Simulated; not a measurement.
# Cd2Yb4Se8, PBE: a self-consistent calculation at fixed positions

Program: an electronic-structure code (development build), plane waves with its own PAW datasets. The cell is disordered. It was generated, and needn't be a real material.

## Input

Lengths are in Å, energies in eV and positions fractional. Keys for the starting density, mixing and convergence are left out.

```yaml
crystal:
  lattice:
    - [6.964222, -0.246572, -0.525165]
    - [-1.215324, 6.622107, -1.025168]
    - [0.588837, -1.342477, 8.870492]
  atoms:
    - { symbol: Cd, position: [0.126195, 0.100493, 0.367874] }
    - { symbol: Cd, position: [0.601084, 0.955973, 0.847919] }
    - { symbol: Yb, position: [0.983687, 0.445117, 0.052058] }
    - { symbol: Yb, position: [0.992178, 0.738162, 0.777617] }
    - { symbol: Yb, position: [0.524833, 0.244314, 0.193331] }
    - { symbol: Yb, position: [0.385574, 0.585537, 0.539288] }
    - { symbol: Se, position: [0.83486, 0.942746, 0.108666] }
    - { symbol: Se, position: [0.358901, 0.790956, 0.232236] }
    - { symbol: Se, position: [0.306162, 0.20156, 0.680264] }
    - { symbol: Se, position: [0.827226, 0.337442, 0.481566] }
    - { symbol: Se, position: [0.906099, 0.126526, 0.680654] }
    - { symbol: Se, position: [0.719073, 0.900436, 0.391193] }
    - { symbol: Se, position: [0.429721, 0.495645, 0.965431] }
    - { symbol: Se, position: [0.009295, 0.694224, 0.415713] }
kpoints:
  mp_grid: { grid: [3, 3, 2], shift: [0.0, 0.0, 0.5] }
magnetization:
  spin_polarized: false
scf:
  occupations: { method: fermi_dirac }
  lower_state_search: "off"
hamiltonian:
  pseudopotentials: { kind: paw }
  xc: pbe
basis:
  ecutwfc: 420
```

## Result

- Free energy: -115446.1855 eV per cell, -8246.1561 eV per atom (its zero depends on the PAW datasets)
- Energy extrapolated to zero smearing: -115445.9522 eV per cell
- Valence electrons: 264
- k-points at the start of the run: 9
- Spin: not polarised

Electrons near each atom are the smooth valence density's integral over a sphere (radii in Å: Cd 1.40, Yb 1.40, Se 1.40). The spheres may overlap, only waves up to 11 Å⁻¹ are summed, and the values aren't ionic charges.

| Atom | Electrons |
|---|---|
| Cd 1 | 18.71 |
| Cd 2 | 18.68 |
| Yb 3 | 21.92 |
| Yb 4 | 21.94 |
| Yb 5 | 21.96 |
| Yb 6 | 21.93 |
| Se 7 | 14.93 |
| Se 8 | 14.91 |
| Se 9 | 14.82 |
| Se 10 | 14.91 |
| Se 11 | 14.90 |
| Se 12 | 14.87 |
| Se 13 | 14.82 |
| Se 14 | 14.93 |

Long-wave Fourier components of the smooth valence density, as its integral over the cell times exp(-iG·r), in electrons:

| h k l | d, Å | Re | Im |
|---|---|---|---|
| 0 0 1 | 8.540 | -15.1 | -12.0 |
| 1 0 0 | 6.829 | 14.2 | 6.02 |
| 0 1 0 | 6.337 | 8.93 | 2.23 |
| 0 1 -1 | 6.079 | 0.53 | 1.16 |
| 1 0 -1 | 5.525 | -13.5 | 3.07 |
| 1 -1 0 | 5.231 | -0.69 | 18.8 |
| 1 0 1 | 5.161 | -11.2 | 23.3 |
| 1 -1 1 | 4.933 | -24.2 | 9.17 |
| 0 1 1 | 4.465 | -14.3 | -4.57 |
| 0 0 2 | 4.270 | -0.53 | 1.26 |
| 1 1 -1 | 4.229 | -14.5 | 29.5 |
| 1 1 0 | 4.221 | 3.34 | 39.4 |
| 0 1 -2 | 4.202 | -24.3 | -23.6 |
| 1 -1 -1 | 4.103 | -7.38 | -12.6 |

This state isn't known to be the ground state.
